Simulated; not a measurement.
# Ru2Al2Ge2, PBE: a self-consistent calculation at fixed positions

Program: an electronic-structure code (development build), plane waves with its own PAW datasets. The cell is a known structure type with other elements put in, at an estimated volume. It was generated, and needn't be a real material.

## Input

Lengths are in Å, energies in eV and positions fractional. Keys for the starting density, mixing and convergence are left out.

```yaml
crystal:
  lattice:
    - [3.968588, 0.0, 0.0]
    - [0.0, 3.968588, 0.0]
    - [0.0, 0.0, 6.015747]
  atoms:
    - { symbol: Ru, position: [0.0, 0.0, 0.0] }
    - { symbol: Ru, position: [0.5, 0.5, 0.0] }
    - { symbol: Al, position: [0.5, 0.0, 0.727] }
    - { symbol: Al, position: [0.0, 0.5, 0.273] }
    - { symbol: Ge, position: [0.5, 0.0, 0.28] }
    - { symbol: Ge, position: [0.0, 0.5, 0.72] }
kpoints:
  mp_grid: { grid: [5, 5, 3], shift: [0.5, 0.5, 0.5] }
magnetization:
  spin_polarized: false
scf:
  occupations: { method: fermi_dirac }
  lower_state_search: "off"
hamiltonian:
  pseudopotentials: { kind: paw }
  xc: pbe
basis:
  ecutwfc: 420
```

## Result

- Free energy: -21424.1273 eV per cell, -3570.6879 eV per atom (its zero depends on the PAW datasets)
- Energy extrapolated to zero smearing: -21424.0814 eV per cell
- Valence electrons: 66
- k-points at the start of the run: 12
- Spin: not polarised

Electrons near each atom are the smooth valence density's integral over a sphere (radii in Å: Ru 1.40, Al 1.40, Ge 1.40). The spheres may overlap, only waves up to 11 Å⁻¹ are summed, and the values aren't ionic charges.

| Atom | Electrons |
|---|---|
| Ru 1 | 15.53 |
| Ru 2 | 15.53 |
| Al 3 | 2.34 |
| Al 4 | 2.34 |
| Ge 5 | 13.16 |
| Ge 6 | 13.16 |

Long-wave Fourier components of the smooth valence density, as its integral over the cell times exp(-iG·r), in electrons:

| h k l | d, Å | Re | Im |
|---|---|---|---|
| 0 0 1 | 6.016 | 22.8 | 0.00 |
| 0 1 1 | 3.313 | 0.00 | -18.6 |
| 0 1 -1 | 3.313 | 0.00 | 18.6 |
| 1 0 1 | 3.313 | 0.00 | 18.6 |
| 1 0 -1 | 3.313 | 0.00 | -18.6 |
| 0 0 2 | 3.008 | 0.50 | 0.00 |
| 1 1 0 | 2.806 | -1.12 | 0.00 |
| 1 -1 0 | 2.806 | -1.12 | 0.00 |
| 1 1 1 | 2.543 | 19.6 | 0.00 |
| 1 1 -1 | 2.543 | 19.6 | 0.00 |
| 1 -1 1 | 2.543 | 19.6 | 0.00 |
| 1 -1 -1 | 2.543 | 19.6 | 0.00 |
| 0 1 2 | 2.397 | 0.00 | 6.28 |
| 0 1 -2 | 2.397 | 0.00 | -6.28 |

This state isn't known to be the ground state.
